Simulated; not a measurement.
# O2AgCu, Hartree-Fock: a self-consistent calculation at fixed positions

Program: an electronic-structure code (development build), plane waves with its own PAW datasets. The cell matches entry 1509289 of the Crystallography Open Database, at 1.035 times its volume per atom.

## Input

Lengths are in Å, energies in eV and positions fractional. Keys for the starting density, mixing and convergence are left out.

```yaml
crystal:
  lattice:
    - [3.07261301, 1.42049434, 0.0]
    - [3.07261301, -1.42049434, 0.0]
    - [1.83431295, 0.0, -5.64979272]
  atoms:
    - { symbol: O, position: [0.1457, 0.1457, 0.301], spin: 0.0 }
    - { symbol: O, position: [0.8543, 0.8543, 0.699], spin: 0.0 }
    - { symbol: Ag, position: [0.0, 0.0, 0.0], spin: 0.0 }
    - { symbol: Cu, position: [0.5, 0.5, 0.5], spin: 1.0 }
kpoints:
  mp_grid: { grid: [7, 7, 3], shift: [0, 0, 0] }
magnetization:
  spin_polarized: true
scf:
  occupations: { method: gaussian, width: 0.014 }
hamiltonian:
  pseudopotentials: { kind: paw }
  xc: hf
basis:
  ecutwfc: 420
```

## Result

- Free energy: -15234.7018 eV per cell, -3808.6754 eV per atom (its zero depends on the PAW datasets)
- Energy extrapolated to zero smearing: -15234.7018 eV per cell
- Valence electrons: 50
- k-points at the start of the run: 44
- Spin: collinear
- Total spin moment of the cell: about 0.0 μB

Electrons near each atom are the smooth valence density's integral over a sphere (radii in Å: O 0.95, Ag 1.40, Cu 1.40). The spheres may overlap, only waves up to 11 Å⁻¹ are summed, and the values aren't ionic charges. The spin moments are the program's own, from other spheres that don't overlap.

| Atom | Electrons | Spin moment, μB |
|---|---|---|
| O 1 | 5.71 | -0.47 |
| O 2 | 5.71 | -0.47 |
| Ag 3 | 17.98 | -0.04 |
| Cu 4 | 19.27 | 0.90 |

Long-wave Fourier components of the smooth valence density, as its integral over the cell times exp(-iG·r), in electrons:

| h k l | d, Å | Re | Im |
|---|---|---|---|
| 0 0 1 | 5.650 | -4.14 | 0.00 |
| 1 1 1 | 3.001 | -9.15 | 0.00 |
| 1 1 0 | 2.922 | 24.4 | 0.00 |
| 0 0 2 | 2.825 | 19.2 | 0.00 |
| 0 1 0 | 2.555 | 2.72 | 0.00 |
| 1 0 0 | 2.555 | 2.72 | 0.00 |
| 0 1 1 | 2.456 | 16.7 | 0.00 |
| 1 0 1 | 2.456 | 16.7 | 0.00 |
| 1 1 2 | 2.443 | 29.8 | 0.00 |
| 1 1 -1 | 2.320 | 4.97 | 0.00 |
| 0 1 -1 | 2.218 | 25.9 | 0.00 |
| 1 0 -1 | 2.218 | 25.9 | 0.00 |
| 0 1 2 | 2.037 | -2.88 | 0.00 |
| 1 0 2 | 2.037 | -2.88 | 0.00 |

This state isn't known to be the ground state.
